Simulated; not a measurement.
# H4PtNa2Bi4Nd2Au2, PBE: a self-consistent calculation at fixed positions

Program: an electronic-structure code (development build), plane waves with its own PAW datasets. The cell is a stack of two films. It was generated, and needn't be a real material.

## Input

Lengths are in Å, energies in eV and positions fractional. Keys for the starting density, mixing and convergence are left out.

```yaml
crystal:
  lattice:
    - [4.792567, 0.019316, 0.013088]
    - [-0.248403, -4.858281, -0.05544]
    - [0.037164, 0.155992, 13.877368]
  atoms:
    - { symbol: H, position: [0.713278, 0.934969, 0.063003] }
    - { symbol: H, position: [0.969535, 0.572758, 0.238913] }
    - { symbol: H, position: [0.151476, 0.43422, 0.08019] }
    - { symbol: H, position: [0.408731, 0.210157, 0.241385] }
    - { symbol: Pt, position: [0.145203, 0.448398, 0.231337] }
    - { symbol: Na, position: [0.662428, 0.440712, 0.091934] }
    - { symbol: Na, position: [0.208804, 0.944764, 0.080687] }
    - { symbol: Bi, position: [0.788643, 0.659944, 0.482348] }
    - { symbol: Bi, position: [0.334422, 0.173472, 0.705421] }
    - { symbol: Nd, position: [0.340828, 0.233901, 0.430212] }
    - { symbol: Nd, position: [0.805782, 0.659867, 0.727892] }
    - { symbol: Bi, position: [0.789245, 0.189995, 0.897542] }
    - { symbol: Bi, position: [0.337656, 0.683014, 0.920248] }
    - { symbol: Au, position: [0.793015, 0.143077, 0.572417] }
    - { symbol: Au, position: [0.280451, 0.683794, 0.575322] }
kpoints:
  mp_grid: { grid: [4, 4, 2], shift: [0.0, 0.0, 0.0] }
magnetization:
  spin_polarized: false
scf:
  occupations: { method: fermi_dirac }
  lower_state_search: "off"
hamiltonian:
  pseudopotentials: { kind: paw }
  xc: pbe
basis:
  ecutwfc: 420
```

## Result

- Free energy: -106098.0888 eV per cell, -7073.2059 eV per atom (its zero depends on the PAW datasets)
- Energy extrapolated to zero smearing: -106097.4471 eV per cell
- Valence electrons: 166
- k-points at the start of the run: 20
- Spin: not polarised

Electrons near each atom are the smooth valence density's integral over a sphere (radii in Å: H 0.66, Pt 1.40, Na 1.40, Bi 1.40, Nd 1.40, Au 1.40). The spheres may overlap, only waves up to 11 Å⁻¹ are summed, and the values aren't ionic charges.

| Atom | Electrons |
|---|---|
| H 1 | 0.58 |
| H 2 | 1.83 |
| H 3 | 0.57 |
| H 4 | 0.65 |
| Pt 5 | 17.50 |
| Na 6 | 8.33 |
| Na 7 | 8.38 |
| Bi 8 | 13.09 |
| Bi 9 | 12.89 |
| Nd 10 | 11.52 |
| Nd 11 | 11.55 |
| Bi 12 | 12.82 |
| Bi 13 | 12.84 |
| Au 14 | 18.01 |
| Au 15 | 18.01 |

Long-wave Fourier components of the smooth valence density, as its integral over the cell times exp(-iG·r), in electrons:

| h k l | d, Å | Re | Im |
|---|---|---|---|
| 0 0 1 | 13.875 | -22.2 | 22.7 |
| 0 0 2 | 6.937 | 20.2 | -22.5 |
| 0 1 0 | 4.856 | -16.8 | -5.41 |
| 1 0 0 | 4.785 | 0.41 | -9.27 |
| 0 0 3 | 4.625 | -15.2 | 20.8 |
| 0 1 -1 | 4.616 | 6.24 | -16.9 |
| 0 1 1 | 4.552 | -7.32 | 15.6 |
| 1 0 1 | 4.530 | -16.3 | -12.3 |
| 1 0 -1 | 4.518 | 14.0 | 5.03 |
| 0 1 -2 | 4.021 | 6.98 | 12.0 |
| 1 0 2 | 3.947 | -13.4 | 8.01 |
| 0 1 2 | 3.937 | 14.1 | 10.7 |
| 1 0 -2 | 3.931 | -4.76 | 16.6 |
| 1 -1 0 | 3.506 | -13.1 | 3.81 |

This state isn't known to be the ground state.
